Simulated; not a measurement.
# KScS2, PBE: a self-consistent calculation at fixed positions

Program: an electronic-structure code (development build), plane waves with its own PAW datasets. The cell is strained, with displaced atoms. It was generated, and needn't be a real material.

## Input

Lengths are in Å, energies in eV and positions fractional. Keys for the starting density, mixing and convergence are left out.

```yaml
crystal:
  lattice:
    - [3.801566, 0.094279, 0.007398]
    - [-1.819135, 3.18606, -0.055903]
    - [-0.040376, -2.269986, 7.433676]
  atoms:
    - { symbol: K, position: [0.95894, 0.945185, 0.995757] }
    - { symbol: Sc, position: [0.460014, 0.988971, 0.468904] }
    - { symbol: S, position: [0.188506, 0.387346, 0.689834] }
    - { symbol: S, position: [0.806354, 0.523473, 0.314095] }
kpoints:
  mp_grid: { grid: [5, 6, 3], shift: [0.0, 0.5, 0.5] }
magnetization:
  spin_polarized: false
scf:
  occupations: { method: fermi_dirac, width: 0.1048 }
  lower_state_search: "off"
hamiltonian:
  pseudopotentials: { kind: paw }
  xc: pbe
basis:
  ecutwfc: 420
```

## Result

- Free energy: -5484.1358 eV per cell, -1371.0340 eV per atom (its zero depends on the PAW datasets)
- Energy extrapolated to zero smearing: -5484.1358 eV per cell
- Valence electrons: 32
- k-points at the start of the run: 45
- Spin: not polarised

Electrons near each atom are the smooth valence density's integral over a sphere (radii in Å: K 1.40, Sc 1.40, S 1.32). The spheres may overlap, only waves up to 11 Å⁻¹ are summed, and the values aren't ionic charges.

| Atom | Electrons |
|---|---|
| K 1 | 7.87 |
| Sc 2 | 9.70 |
| S 3 | 5.34 |
| S 4 | 5.54 |

Long-wave Fourier components of the smooth valence density, as its integral over the cell times exp(-iG·r), in electrons:

| h k l | d, Å | Re | Im |
|---|---|---|---|
| 0 0 1 | 7.396 | -5.76 | -1.54 |
| 0 0 2 | 3.698 | 7.46 | 3.21 |
| 1 0 0 | 3.305 | 1.06 | -0.23 |
| 1 0 -1 | 3.216 | 5.80 | 1.47 |
| 0 1 -1 | 3.210 | -1.68 | 2.44 |
| 1 -1 0 | 3.163 | -0.84 | -1.78 |
| 1 -1 1 | 3.095 | 6.04 | 3.59 |
| 0 1 0 | 3.074 | 6.38 | 0.77 |
| 1 0 1 | 2.851 | 13.6 | 3.92 |
| 0 1 -2 | 2.830 | 14.6 | 0.87 |
| 1 -1 -1 | 2.751 | 14.4 | -1.61 |
| 1 0 -2 | 2.688 | 0.52 | 1.75 |
| 1 -1 2 | 2.623 | 2.30 | -3.99 |
| 0 1 1 | 2.572 | 1.45 | 0.92 |

This state isn't known to be the ground state.
